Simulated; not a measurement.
# Pr3SrO, PBE +U: a self-consistent calculation at fixed positions

Program: an electronic-structure code (development build), plane waves with its own PAW datasets. The cell is a known structure type with other elements put in, at an estimated volume. It was generated, and needn't be a real material.

## Input

Lengths are in Å, energies in eV and positions fractional. Keys for the starting density, mixing and convergence are left out.

```yaml
crystal:
  lattice:
    - [5.12919746, 0.0, 0.0]
    - [0.0, 5.12919746, 0.0]
    - [0.0, 0.0, 5.12919746]
  atoms:
    - { symbol: Pr, position: [0.0, 0.5, 0.5], spin: 2.0 }
    - { symbol: Pr, position: [0.5, 0.0, 0.5], spin: 2.0 }
    - { symbol: Pr, position: [0.5, 0.5, 0.0], spin: 2.0 }
    - { symbol: Sr, position: [0.0, 0.0, 0.0], spin: 0.0 }
    - { symbol: O, position: [0.5, 0.5, 0.5], spin: 0.0 }
kpoints:
  mp_grid: { grid: [4, 4, 4], shift: [0.5, 0.5, 0.5] }
magnetization:
  spin_polarized: true
  magnetic_field: 6.43
scf:
  occupations: { method: fermi_dirac }
hamiltonian:
  pseudopotentials: { kind: paw }
  xc: pbe
  hubbard:
    projectors: all-electron-ortho-atomic
    sites: [{ species: Pr, l: f, u_eff: 6.84 }]
basis:
  ecutwfc: 420
```

## Result

- Free energy: -24915.3974 eV per cell, -4983.0795 eV per atom (its zero depends on the PAW datasets)
- Energy extrapolated to zero smearing: -24915.3281 eV per cell
- Valence electrons: 55
- k-points at the start of the run: 32 (the crystal's symmetry wasn't imposed)
- Spin: collinear
- Total spin moment of the cell: about 6.6 μB

Electrons near each atom are the smooth valence density's integral over a sphere (radii in Å: Pr 1.40, Sr 1.40, O 0.95). The spheres may overlap, only waves up to 11 Å⁻¹ are summed, and the values aren't ionic charges. The spin moments are the program's own, from other spheres that don't overlap.

| Atom | Electrons | Spin moment, μB |
|---|---|---|
| Pr 1 | 10.46 | 1.98 |
| Pr 2 | 10.46 | 1.98 |
| Pr 3 | 10.46 | 1.98 |
| Sr 4 | 8.17 | 0.03 |
| O 5 | 5.63 | -0.01 |

Long-wave Fourier components of the smooth valence density, as its integral over the cell times exp(-iG·r), in electrons:

| h k l | d, Å | Re | Im |
|---|---|---|---|
| 0 0 1 | 5.129 | -7.46 | 0.00 |
| 0 1 0 | 5.129 | -7.46 | 0.00 |
| 1 0 0 | 5.129 | -7.46 | 0.00 |
| 0 1 1 | 3.627 | 3.48 | 0.00 |
| 0 1 -1 | 3.627 | 3.48 | 0.00 |
| 1 0 1 | 3.627 | 3.48 | 0.00 |
| 1 0 -1 | 3.627 | 3.48 | 0.00 |
| 1 1 0 | 3.627 | 3.48 | 0.00 |
| 1 -1 0 | 3.627 | 3.48 | 0.00 |
| 1 1 1 | 2.961 | 16.3 | 0.00 |
| 1 1 -1 | 2.961 | 16.3 | 0.00 |
| 1 -1 1 | 2.961 | 16.3 | 0.00 |
| 1 -1 -1 | 2.961 | 16.3 | 0.00 |
| 0 0 2 | 2.565 | 20.8 | 0.00 |

This state isn't known to be the ground state. An open f shell has many self-consistent states, and a run often ends in a higher one.
